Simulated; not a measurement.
# V2Fe2, PBE: a self-consistent calculation at fixed positions

Program: an electronic-structure code (development build), plane waves with its own PAW datasets. The cell matches entry 1522880 of the Crystallography Open Database, at 0.999 times its volume per atom.

## Input

Lengths are in Å, energies in eV and positions fractional. Keys for the starting density, mixing and convergence are left out.

```yaml
crystal:
  lattice:
    - [2.909209, 2.909209, 0.0]
    - [0.0, 2.909209, 2.909209]
    - [2.909209, 0.0, 2.909209]
  atoms:
    - { symbol: V, position: [0.25, 0.25, 0.25], spin: 2, spin_axis: [0.70711, 0.0, 0.70711] }
    - { symbol: V, position: [0.75, 0.75, 0.75], spin: -2, spin_axis: [0.70711, 0.0, 0.70711] }
    - { symbol: Fe, position: [0.0, 0.0, 0.0], spin: 4, spin_axis: [0.70711, 0.0, 0.70711] }
    - { symbol: Fe, position: [0.5, 0.5, 0.5], spin: -4, spin_axis: [0.70711, 0.0, 0.70711] }
kpoints:
  mp_grid: { grid: [5, 5, 5], shift: [0.0, 0.0, 0.0] }
magnetization:
  noncollinear: true
  spin_orbit: false
scf:
  occupations: { method: fermi_dirac, width: 0.1029 }
hamiltonian:
  pseudopotentials: { kind: paw }
  xc: pbe
basis:
  ecutwfc: 420
```

## Result

- Free energy: -14786.3900 eV per cell, -3696.5975 eV per atom (its zero depends on the PAW datasets)
- Energy extrapolated to zero smearing: -14786.2987 eV per cell
- Valence electrons: 58
- k-points at the start of the run: 125 (the crystal's symmetry wasn't imposed)
- Spin: spinor wavefunctions
- Total spin moment of the cell: about (-1.2, 0.0, -1.2) μB

Electrons near each atom are the smooth valence density's integral over a sphere (radii in Å: V 1.40, Fe 1.40). The spheres may overlap, only waves up to 11 Å⁻¹ are summed, and the values aren't ionic charges. The spin moments are the program's own, under a smooth weight round each atom that overlaps its neighbours', so an atom can show some of a neighbour's spin and they needn't add up to the total.

| Atom | Electrons | Spin moment (x, y, z), μB |
|---|---|---|
| V 1 | 12.49 | 0.20, 0.00, 0.20 |
| V 2 | 12.49 | 0.20, 0.00, 0.20 |
| Fe 3 | 16.04 | -0.81, 0.00, -0.81 |
| Fe 4 | 16.04 | -0.81, 0.00, -0.81 |

Long-wave Fourier components of the smooth valence density, as its integral over the cell times exp(-iG·r), in electrons:

| h k l | d, Å | Re | Im |
|---|---|---|---|
| 1 0 1 | 2.909 | 6.23 | 0.00 |
| 1 1 0 | 2.909 | 6.23 | 0.00 |
| 0 1 1 | 2.909 | 6.23 | 0.00 |
| 0 1 -1 | 2.057 | 28.8 | 0.00 |
| 1 0 -1 | 2.057 | 28.8 | 0.00 |
| 1 1 2 | 2.057 | 28.8 | 0.00 |
| 1 2 1 | 2.057 | 28.8 | 0.00 |
| 1 -1 0 | 2.057 | 28.8 | 0.00 |
| 2 1 1 | 2.057 | 28.8 | 0.00 |
| 2 2 2 | 1.680 | 4.76 | 0.00 |
| 0 0 2 | 1.680 | 4.76 | 0.00 |
| 0 2 0 | 1.680 | 4.76 | 0.00 |
| 2 0 0 | 1.680 | 4.76 | 0.00 |
| 2 0 2 | 1.455 | 18.2 | 0.00 |

This state isn't known to be the ground state.
